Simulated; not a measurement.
# C2ZrRb2, Hartree-Fock: a self-consistent calculation at fixed positions

Program: an electronic-structure code (development build), plane waves with its own PAW datasets. The cell is a known structure type with other elements put in, then strained and with its atoms displaced. It was generated, and needn't be a real material.

## Input

Lengths are in Å, energies in eV and positions fractional. Keys for the starting density, mixing and convergence are left out.

```yaml
crystal:
  lattice:
    - [5.387413, -0.064159, -0.114376]
    - [-2.74927, 4.692446, 0.042639]
    - [-0.111301, -0.016348, 5.433267]
  atoms:
    - { symbol: C, position: [0.006694, 0.012632, 0.375613] }
    - { symbol: C, position: [0.011827, 0.992945, 0.634623] }
    - { symbol: Zr, position: [0.987927, 0.986522, 0.001629] }
    - { symbol: Rb, position: [0.341281, 0.654975, 0.278436] }
    - { symbol: Rb, position: [0.685568, 0.338731, 0.730579] }
kpoints:
  mp_grid: { grid: [3, 2, 2], shift: [0, 0, 0] }
magnetization:
  spin_polarized: false
scf:
  occupations: { method: fermi_dirac }
hamiltonian:
  pseudopotentials: { kind: paw }
  xc: hf
basis:
  ecutwfc: 420
```

## Result

The hybrid ran on the mesh above. Its free energy and density were then corrected to a 4×4×4 mesh, by adding the change that a PBE run showed between the two meshes.

- Free energy: -11076.5637 eV per cell, -2215.3127 eV per atom (its zero depends on the PAW datasets)
- Valence electrons: 38
- k-points at the start of the run: 8
- Spin: not polarised

Electrons near each atom are the smooth valence density's integral over a sphere (radii in Å: C 1.06, Zr 1.40, Rb 1.40). The spheres may overlap, only waves up to 11 Å⁻¹ are summed, and the values aren't ionic charges.

| Atom | Electrons |
|---|---|
| C 1 | 4.06 |
| C 2 | 4.09 |
| Zr 3 | 10.33 |
| Rb 4 | 7.51 |
| Rb 5 | 7.51 |

Long-wave Fourier components of the smooth valence density, as its integral over the cell times exp(-iG·r), in electrons:

| h k l | d, Å | Re | Im |
|---|---|---|---|
| 0 0 1 | 5.430 | 2.41 | 0.11 |
| 1 -1 0 | 4.710 | 9.36 | 0.26 |
| 0 1 0 | 4.659 | 8.52 | 0.48 |
| 1 0 0 | 4.613 | 9.37 | 0.73 |
| 1 -1 -1 | 3.618 | -5.17 | 0.63 |
| 1 0 -1 | 3.586 | 12.6 | 0.13 |
| 0 1 -1 | 3.548 | -4.02 | 0.22 |
| 0 1 1 | 3.524 | 11.9 | 0.62 |
| 1 -1 1 | 3.501 | 12.7 | -1.12 |
| 1 0 1 | 3.450 | -4.62 | 1.61 |
| 1 -2 0 | 2.719 | 16.5 | -1.48 |
| 0 0 2 | 2.715 | -2.70 | 0.33 |
| 2 -1 0 | 2.691 | 16.3 | -1.37 |
| 1 1 0 | 2.663 | 16.1 | 0.09 |

This state isn't known to be the ground state.
